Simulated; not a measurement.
# Co4B4O2, RPBE: a self-consistent calculation at fixed positions

Program: an electronic-structure code (development build), plane waves with its own PAW datasets. The cell is a known structure type with other elements put in, at an estimated volume. It was generated, and needn't be a real material.

## Input

Lengths are in Å, energies in eV and positions fractional. Keys for the starting density, mixing and convergence are left out.

```yaml
crystal:
  lattice:
    - [-2.93493959, 3.77104659, 0.0]
    - [2.93493959, 0.0, 3.81155918]
    - [2.93493959, 3.77104659, 0.0]
  atoms:
    - { symbol: Co, position: [0.5, 0.0, 0.5] }
    - { symbol: Co, position: [0.5, 0.0, 0.0] }
    - { symbol: Co, position: [0.0, 0.5, 0.5] }
    - { symbol: Co, position: [0.5, 0.5, 0.5] }
    - { symbol: B, position: [0.32431, 0.64862, 0.92569] }
    - { symbol: B, position: [0.92569, 0.85138, 0.32431] }
    - { symbol: B, position: [0.67569, 0.35138, 0.07431] }
    - { symbol: B, position: [0.07431, 0.14862, 0.67569] }
    - { symbol: O, position: [0.625, 0.25, 0.625] }
    - { symbol: O, position: [0.375, 0.75, 0.375] }
kpoints:
  mp_grid: { grid: [5, 5, 5], shift: [0.0, 0.0, 0.0] }
magnetization:
  spin_polarized: false
scf:
  occupations: { method: fermi_dirac, width: 0.0448 }
  lower_state_search: "off"
hamiltonian:
  pseudopotentials: { kind: paw }
  xc: rpbe
basis:
  ecutwfc: 420
```

## Result

- Free energy: -22260.9793 eV per cell, -2226.0979 eV per atom (its zero depends on the PAW datasets)
- Energy extrapolated to zero smearing: -22260.9585 eV per cell
- Valence electrons: 92
- k-points at the start of the run: 27
- Spin: not polarised

Electrons near each atom are the smooth valence density's integral over a sphere (radii in Å: Co 1.39, B 1.15, O 0.95). The spheres may overlap, only waves up to 11 Å⁻¹ are summed, and the values aren't ionic charges.

| Atom | Electrons |
|---|---|
| Co 1 | 20.65 |
| Co 2 | 20.65 |
| Co 3 | 20.65 |
| Co 4 | 20.65 |
| B 5 | 3.06 |
| B 6 | 3.06 |
| B 7 | 3.06 |
| B 8 | 3.06 |
| O 9 | 7.01 |
| O 10 | 7.01 |

Long-wave Fourier components of the smooth valence density, as its integral over the cell times exp(-iG·r), in electrons:

| h k l | d, Å | Re | Im |
|---|---|---|---|
| 0 0 1 | 3.959 | -33.6 | 0.00 |
| 0 1 1 | 3.959 | 33.6 | 0.00 |
| 1 0 0 | 3.959 | -33.6 | 0.00 |
| 1 -1 0 | 3.959 | -33.6 | 0.00 |
| 1 1 1 | 2.681 | -4.46 | 0.00 |
| 1 -1 1 | 2.681 | 4.46 | 0.00 |
| 1 0 -1 | 2.325 | 4.58 | 0.00 |
| 1 -2 -1 | 2.325 | -4.58 | 0.00 |
| 0 1 2 | 2.316 | -10.2 | 0.00 |
| 2 -1 0 | 2.316 | 10.2 | 0.00 |
| 0 1 -1 | 2.228 | 14.8 | 0.00 |
| 0 2 1 | 2.228 | -14.8 | 0.00 |
| 1 1 0 | 2.228 | -14.8 | 0.00 |
| 1 -2 0 | 2.228 | -14.8 | 0.00 |

This state isn't known to be the ground state.
